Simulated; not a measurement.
# Si2, r2SCAN0: a self-consistent calculation at fixed positions

Program: an electronic-structure code (development build), plane waves with its own PAW datasets. The cell is a crystal's, with a point defect. It was generated, and needn't be a real material.

## Input

Lengths are in Å, energies in eV and positions fractional. Keys for the starting density, mixing and convergence are left out.

```yaml
crystal:
  lattice:
    - [-0.009989, 3.174943, 0.076782]
    - [3.064223, -0.009939, 0.124694]
    - [1.3741, 1.48876, -3.761784]
  atoms:
    - { symbol: Si, position: [0.403472, 0.332228, 0.328461] }
    - { symbol: Si, position: [0.624753, 0.640163, 0.738492] }
kpoints:
  mp_grid: { grid: [4, 4, 3], shift: [0, 0, 0] }
magnetization:
  spin_polarized: false
scf:
  occupations: { method: fermi_dirac, width: 0.038 }
hamiltonian:
  pseudopotentials: { kind: paw }
  xc: r2scan0
basis:
  ecutwfc: 500
```

## Result

The hybrid ran on the mesh above. Its free energy and density were then corrected to a 6×6×5 mesh, by adding the change that an r2SCAN run showed between the two meshes.

- Free energy: -1275.7689 eV per cell, -637.8844 eV per atom (its zero depends on the PAW datasets)
- Valence electrons: 8
- k-points at the start of the run: 26
- Spin: not polarised

Electrons near each atom are the smooth valence density's integral over a sphere (radii in Å: Si 1.40). The spheres may overlap, only waves up to 11 Å⁻¹ are summed, and the values aren't ionic charges.

| Atom | Electrons |
|---|---|
| Si 1 | 3.23 |
| Si 2 | 3.23 |

Long-wave Fourier components of the smooth valence density, as its integral over the cell times exp(-iG·r), in electrons:

| h k l | d, Å | Re | Im |
|---|---|---|---|
| 0 0 1 | 3.850 | -0.97 | 0.21 |
| 1 0 0 | 2.985 | -1.52 | 0.14 |
| 0 1 0 | 2.923 | -1.05 | -0.09 |
| 1 0 1 | 2.884 | -0.64 | 0.20 |
| 0 1 1 | 2.766 | -0.94 | 0.12 |
| 1 -1 0 | 2.211 | 0.43 | -0.08 |
| 1 1 1 | 2.191 | 0.37 | -0.08 |
| 1 0 -1 | 2.045 | 0.05 | 0.01 |
| 1 1 0 | 1.984 | 0.06 | 0.00 |
| 1 0 2 | 1.949 | -0.17 | 0.10 |
| 1 -1 1 | 1.938 | 0.12 | -0.05 |
| 0 0 2 | 1.925 | 0.27 | -0.12 |
| 1 -1 -1 | 1.898 | 0.07 | 0.00 |
| 0 1 2 | 1.892 | -0.21 | 0.07 |

This state isn't known to be the ground state.
